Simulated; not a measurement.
# CeIn5Co, PBE with spin-orbit coupling: a self-consistent calculation at fixed positions

Program: an electronic-structure code (development build), plane waves with its own PAW datasets. The cell is strained, with displaced atoms. It was generated, and needn't be a real material.

## Input

Lengths are in Å, energies in eV and positions fractional. Keys for the starting density, mixing and convergence are left out.

```yaml
crystal:
  lattice:
    - [4.689945, -0.007026, -7.1e-05]
    - [-0.007026, 4.687022, 0.002499]
    - [-0.000116, 0.004096, 7.687828]
  atoms:
    - { symbol: Ce, position: [0.006775, 0.983864, 0.996527] }
    - { symbol: In, position: [0.020004, 0.488589, 0.306119] }
    - { symbol: In, position: [0.506723, 0.001029, 0.298862] }
    - { symbol: In, position: [0.99496, 0.475785, 0.671938] }
    - { symbol: In, position: [0.493639, 0.990859, 0.701898] }
    - { symbol: Co, position: [0.025487, 0.995363, 0.503451] }
    - { symbol: In, position: [0.496009, 0.507651, 0.996835] }
kpoints:
  mp_grid: { grid: [4, 4, 3], shift: [0.0, 0.5, 0.5] }
magnetization:
  noncollinear: true
  spin_orbit: true
scf:
  occupations: { method: methfessel_paxton, width: 0.0325 }
hamiltonian:
  pseudopotentials: { kind: paw_fr }
  xc: pbe
basis:
  ecutwfc: 420
```

## Result

- Free energy: -39708.2997 eV per cell, -5672.6142 eV per atom (its zero depends on the PAW datasets)
- Energy extrapolated to zero smearing: -39708.2994 eV per cell
- Valence electrons: 94
- k-points at the start of the run: 24
- Spin: spinor wavefunctions, with every site's spin moment under 0.01 μB

Electrons near each atom are the smooth valence density's integral over a sphere (radii in Å: Ce 1.40, In 1.40, Co 1.39). The spheres may overlap, only waves up to 11 Å⁻¹ are summed, and the values aren't ionic charges.

| Atom | Electrons |
|---|---|
| Ce 1 | 9.36 |
| In 2 | 11.49 |
| In 3 | 11.45 |
| In 4 | 11.51 |
| In 5 | 11.48 |
| Co 6 | 16.52 |
| In 7 | 11.47 |

Long-wave Fourier components of the smooth valence density, as its integral over the cell times exp(-iG·r), in electrons:

| h k l | d, Å | Re | Im |
|---|---|---|---|
| 0 0 1 | 7.688 | -10.9 | 0.16 |
| 1 0 0 | 4.690 | 12.4 | -3.91 |
| 0 1 0 | 4.687 | 12.8 | -0.02 |
| 0 1 1 | 4.004 | -14.9 | 2.35 |
| 1 0 -1 | 4.004 | -18.2 | 2.23 |
| 1 0 1 | 4.004 | -19.3 | 1.82 |
| 0 1 -1 | 4.000 | -15.0 | 0.61 |
| 0 0 2 | 3.844 | 2.76 | -1.56 |
| 1 -1 0 | 3.320 | -6.23 | 0.38 |
| 1 1 0 | 3.310 | -6.06 | -3.08 |
| 1 -1 -1 | 3.049 | 9.65 | 0.37 |
| 1 -1 1 | 3.047 | 11.2 | 2.07 |
| 1 1 1 | 3.041 | 13.1 | 3.48 |
| 1 1 -1 | 3.040 | 7.61 | 1.32 |

A later search on this cell and these settings reached a state 5.4 meV per atom lower, so the state above isn't the ground state. An open f shell has many self-consistent states, and a run often ends in a higher one.
